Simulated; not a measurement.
# Rb2V6, a composed functional: a self-consistent calculation at fixed positions

Program: an electronic-structure code (development build), plane waves with its own PAW datasets. The cell is a known structure type with other elements put in, at an estimated volume. It was generated, and needn't be a real material.

## Input

Lengths are in Å, energies in eV and positions fractional. Keys for the starting density, mixing and convergence are left out.

```yaml
crystal:
  lattice:
    - [5.21694, 0.0, 0.0]
    - [0.0, 5.21694, 0.0]
    - [0.0, 0.0, 5.21694]
  atoms:
    - { symbol: Rb, position: [0.0, 0.0, 0.0] }
    - { symbol: Rb, position: [0.5, 0.5, 0.5] }
    - { symbol: V, position: [0.25, 0.0, 0.5] }
    - { symbol: V, position: [0.5, 0.75, 0.0] }
    - { symbol: V, position: [0.75, 0.0, 0.5] }
    - { symbol: V, position: [0.5, 0.25, 0.0] }
    - { symbol: V, position: [0.0, 0.5, 0.75] }
    - { symbol: V, position: [0.0, 0.5, 0.25] }
kpoints:
  mp_grid: { grid: [2, 2, 2], shift: [0, 0, 0] }
magnetization:
  spin_polarized: false
scf:
  occupations: { method: fermi_dirac }
hamiltonian:
  pseudopotentials: { kind: paw }
  xc:
    exchange: pbe
    correlation: pbe
    exx: { coeff: 0.364, omega: 0.256 }
basis:
  ecutwfc: 420
```

## Result

The hybrid ran on the mesh above. Its free energy and density were then corrected to a 4×4×4 mesh, by adding the change that a PBE run showed between the two meshes.

- Free energy: -23987.1614 eV per cell, -2998.3952 eV per atom (its zero depends on the PAW datasets)
- Valence electrons: 96
- k-points at the start of the run: 4
- Spin: not polarised

Electrons near each atom are the smooth valence density's integral over a sphere (radii in Å: Rb 1.40, V 1.40). The spheres may overlap, only waves up to 11 Å⁻¹ are summed, and the values aren't ionic charges.

| Atom | Electrons |
|---|---|
| Rb 1 | 7.84 |
| Rb 2 | 7.84 |
| V 3 | 11.99 |
| V 4 | 11.99 |
| V 5 | 11.99 |
| V 6 | 11.99 |
| V 7 | 11.99 |
| V 8 | 11.99 |

Long-wave Fourier components of the smooth valence density, as its integral over the cell times exp(-iG·r), in electrons:

| h k l | d, Å | Re | Im |
|---|---|---|---|
| 0 1 1 | 3.689 | -8.79 | 0.00 |
| 0 1 -1 | 3.689 | -8.79 | 0.00 |
| 1 0 1 | 3.689 | -8.79 | 0.00 |
| 1 0 -1 | 3.689 | -8.79 | 0.00 |
| 1 1 0 | 3.689 | -8.79 | 0.00 |
| 1 -1 0 | 3.689 | -8.79 | 0.00 |
| 0 0 2 | 2.608 | 21.7 | 0.00 |
| 0 2 0 | 2.608 | 21.7 | 0.00 |
| 2 0 0 | 2.608 | 21.7 | 0.00 |
| 0 1 2 | 2.333 | 26.3 | 0.00 |
| 0 1 -2 | 2.333 | 26.3 | 0.00 |
| 0 2 1 | 2.333 | -26.3 | 0.00 |
| 0 2 -1 | 2.333 | -26.3 | 0.00 |
| 1 0 2 | 2.333 | -26.3 | 0.00 |

This state isn't known to be the ground state.
